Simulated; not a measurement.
# BaThO3, a composed functional: a self-consistent calculation at fixed positions

Program: an electronic-structure code (development build), plane waves with its own PAW datasets. The cell is strained, with displaced atoms. It was generated, and needn't be a real material.

## Input

Lengths are in Å, energies in eV and positions fractional. Keys for the starting density, mixing and convergence are left out.

```yaml
crystal:
  lattice:
    - [4.596974, 0.008124, -0.021622]
    - [0.008124, 4.601179, -0.067382]
    - [-0.021622, -0.067382, 4.601274]
  atoms:
    - { symbol: Ba, position: [0.971582, 0.98729, 0.008909] }
    - { symbol: Th, position: [0.507669, 0.485537, 0.502303] }
    - { symbol: O, position: [0.486417, 0.51118, 0.97869] }
    - { symbol: O, position: [0.999086, 0.507596, 0.503668] }
    - { symbol: O, position: [0.509248, 0.00776, 0.49757] }
kpoints:
  mp_grid: { grid: [2, 2, 2], shift: [0, 0, 0] }
magnetization:
  spin_polarized: false
scf:
  occupations: { method: fermi_dirac }
hamiltonian:
  pseudopotentials: { kind: paw }
  xc: { preset: r2scan0, exx: 0.213 }
basis:
  ecutwfc: 500
```

## Result

The hybrid ran on the mesh above. Its free energy and density were then corrected to a 4×4×4 mesh, by adding the change that an r2SCAN run showed between the two meshes.

- Free energy: -20920.6350 eV per cell, -4184.1270 eV per atom (its zero depends on the PAW datasets)
- Valence electrons: 40
- k-points at the start of the run: 8
- Spin: not polarised

Electrons near each atom are the smooth valence density's integral over a sphere (radii in Å: Ba 1.40, Th 1.40, O 0.95). The spheres may overlap, only waves up to 11 Å⁻¹ are summed, and the values aren't ionic charges.

| Atom | Electrons |
|---|---|
| Ba 1 | 7.25 |
| Th 2 | 8.75 |
| O 3 | 5.73 |
| O 4 | 5.73 |
| O 5 | 5.74 |

Long-wave Fourier components of the smooth valence density, as the integral over the cell of the density times exp(-iG·r), in electrons:

| h k l | d, Å | Re | Im |
|---|---|---|---|
| 0 1 0 | 4.600 | -6.70 | 0.23 |
| 0 0 1 | 4.600 | -6.78 | 0.56 |
| 1 0 0 | 4.597 | -6.77 | 1.28 |
| 0 1 -1 | 3.301 | 3.75 | 2.23 |
| 1 0 -1 | 3.267 | 3.47 | 0.49 |
| 1 1 0 | 3.257 | 3.46 | 2.00 |
| 1 -1 0 | 3.246 | 3.41 | 0.29 |
| 1 0 1 | 3.236 | 3.57 | -1.00 |
| 0 1 1 | 3.206 | 3.38 | -0.05 |
| 1 1 -1 | 2.693 | 12.2 | -0.44 |
| 1 -1 1 | 2.670 | 12.2 | 1.96 |
| 1 -1 -1 | 2.635 | 12.2 | 1.09 |
| 1 1 1 | 2.624 | 12.0 | 0.39 |
| 0 2 0 | 2.300 | 14.6 | -0.59 |

This state isn't known to be the ground state.
